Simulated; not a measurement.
# ZnSe, PBEsol: a self-consistent calculation at fixed positions

Program: an electronic-structure code (development build), plane waves with its own PAW datasets. The cell is a known structure type with other elements put in, then strained and with its atoms displaced. It was generated, and needn't be a real material.

## Input

Lengths are in Å, energies in eV and positions fractional. Keys for the starting density, mixing and convergence are left out.

```yaml
crystal:
  lattice:
    - [0.018981, 2.639637, 2.623813]
    - [2.669699, -0.061116, 2.70391]
    - [2.659043, 2.709077, -0.050459]
  atoms:
    - { symbol: Zn, position: [0.991527, 0.013681, 0.029754] }
    - { symbol: Se, position: [0.391686, 0.577854, 0.491892] }
kpoints:
  mp_grid: { grid: [6, 6, 6], shift: [0.5, 0.5, 0.5] }
magnetization:
  spin_polarized: false
scf:
  occupations: { method: fermi_dirac }
  lower_state_search: "off"
hamiltonian:
  pseudopotentials: { kind: paw }
  xc: pbesol
basis:
  ecutwfc: 420
```

## Result

- Free energy: -8705.8583 eV per cell, -4352.9292 eV per atom (its zero depends on the PAW datasets)
- Energy extrapolated to zero smearing: -8705.8511 eV per cell
- Valence electrons: 28
- k-points at the start of the run: 108
- Spin: not polarised

Electrons near each atom are the smooth valence density's integral over a sphere (radii in Å: Zn 1.40, Se 1.40). The spheres may overlap, only waves up to 11 Å⁻¹ are summed, and the values aren't ionic charges.

| Atom | Electrons |
|---|---|
| Zn 1 | 11.24 |
| Se 2 | 15.14 |

Long-wave Fourier components of the smooth valence density, as its integral over the cell times exp(-iG·r), in electrons:

| h k l | d, Å | Re | Im |
|---|---|---|---|
| 0 1 0 | 3.155 | -1.35 | 4.58 |
| 0 0 1 | 3.138 | -2.78 | -2.19 |
| 1 1 1 | 3.062 | -2.44 | -4.53 |
| 1 0 0 | 3.033 | -0.08 | -6.50 |
| 1 0 1 | 2.703 | 15.4 | 5.66 |
| 1 1 0 | 2.687 | 17.7 | 1.64 |
| 0 1 1 | 2.655 | 16.5 | -6.33 |
| 0 1 -1 | 1.953 | 12.7 | -3.24 |
| 1 2 1 | 1.899 | 13.0 | -3.64 |
| 1 1 2 | 1.897 | 12.6 | -0.31 |
| 1 -1 0 | 1.891 | 8.91 | 7.56 |
| 1 0 -1 | 1.878 | 11.8 | 5.72 |
| 2 1 1 | 1.861 | 10.3 | 4.71 |
| 1 -1 1 | 1.648 | 3.20 | -6.14 |

This state isn't known to be the ground state.
